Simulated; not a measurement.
# TbSi2Pd2, a composed functional: a self-consistent calculation at fixed positions

Program: an electronic-structure code (development build), plane waves with its own PAW datasets. The cell matches entry 1538945 of the Crystallography Open Database, at 0.994 times its volume per atom.

## Input

Lengths are in Å, energies in eV and positions fractional. Keys for the starting density, mixing and convergence are left out.

```yaml
crystal:
  lattice:
    - [-2.06263509, 2.06263509, 4.92657448]
    - [2.06263509, -2.06263509, 4.92657448]
    - [2.06263509, 2.06263509, -4.92657448]
  atoms:
    - { symbol: Tb, position: [0.0, 0.0, 0.0] }
    - { symbol: Si, position: [0.385, 0.385, 0.0] }
    - { symbol: Si, position: [0.615, 0.615, 0.0] }
    - { symbol: Pd, position: [0.75, 0.25, 0.5] }
    - { symbol: Pd, position: [0.25, 0.75, 0.5] }
kpoints:
  mp_grid: { grid: [5, 5, 6], shift: [0.5, 0.5, 0.0] }
magnetization:
  spin_polarized: false
scf:
  occupations: { method: cold, width: 0.0268 }
  lower_state_search: "off"
hamiltonian:
  pseudopotentials: { kind: paw }
  xc:
    exchange: { pbe: { weight: 1.0, kappa: 0.671, mu: 0.2394 } }
    correlation: pbe
basis:
  ecutwfc: 420
```

## Result

- Free energy: -25205.4515 eV per cell, -5041.0903 eV per atom (its zero depends on the PAW datasets)
- Energy extrapolated to zero smearing: -25205.4502 eV per cell
- Valence electrons: 63
- k-points at the start of the run: 48
- Spin: not polarised

Electrons near each atom are the smooth valence density's integral over a sphere (radii in Å: Tb 1.40, Si 1.40, Pd 1.40). The spheres may overlap, only waves up to 11 Å⁻¹ are summed, and the values aren't ionic charges.

| Atom | Electrons |
|---|---|
| Tb 1 | 16.86 |
| Si 2 | 3.78 |
| Si 3 | 3.78 |
| Pd 4 | 17.58 |
| Pd 5 | 17.58 |

Long-wave Fourier components of the smooth valence density, as its integral over the cell times exp(-iG·r), in electrons:

| h k l | d, Å | Re | Im |
|---|---|---|---|
| 1 1 -1 | 4.927 | -14.3 | 0.00 |
| 0 1 0 | 3.805 | 10.8 | 0.00 |
| 0 1 -1 | 3.805 | 10.8 | 0.00 |
| 1 0 0 | 3.805 | 10.8 | 0.00 |
| 1 0 -1 | 3.805 | 10.8 | 0.00 |
| 0 0 1 | 2.917 | -9.44 | 0.00 |
| 1 -1 0 | 2.917 | -9.43 | 0.00 |
| 1 2 -2 | 2.570 | 10.8 | 0.00 |
| 1 2 -1 | 2.570 | 10.8 | 0.00 |
| 2 1 -2 | 2.570 | 10.8 | 0.00 |
| 2 1 -1 | 2.570 | 10.8 | 0.00 |
| 0 2 -1 | 2.510 | 29.8 | 0.00 |
| 1 1 0 | 2.510 | 29.8 | 0.00 |
| 1 1 -2 | 2.510 | 29.8 | 0.00 |

A later search on this cell and these settings reached a state 12 meV per atom lower, so the state above isn't the ground state.
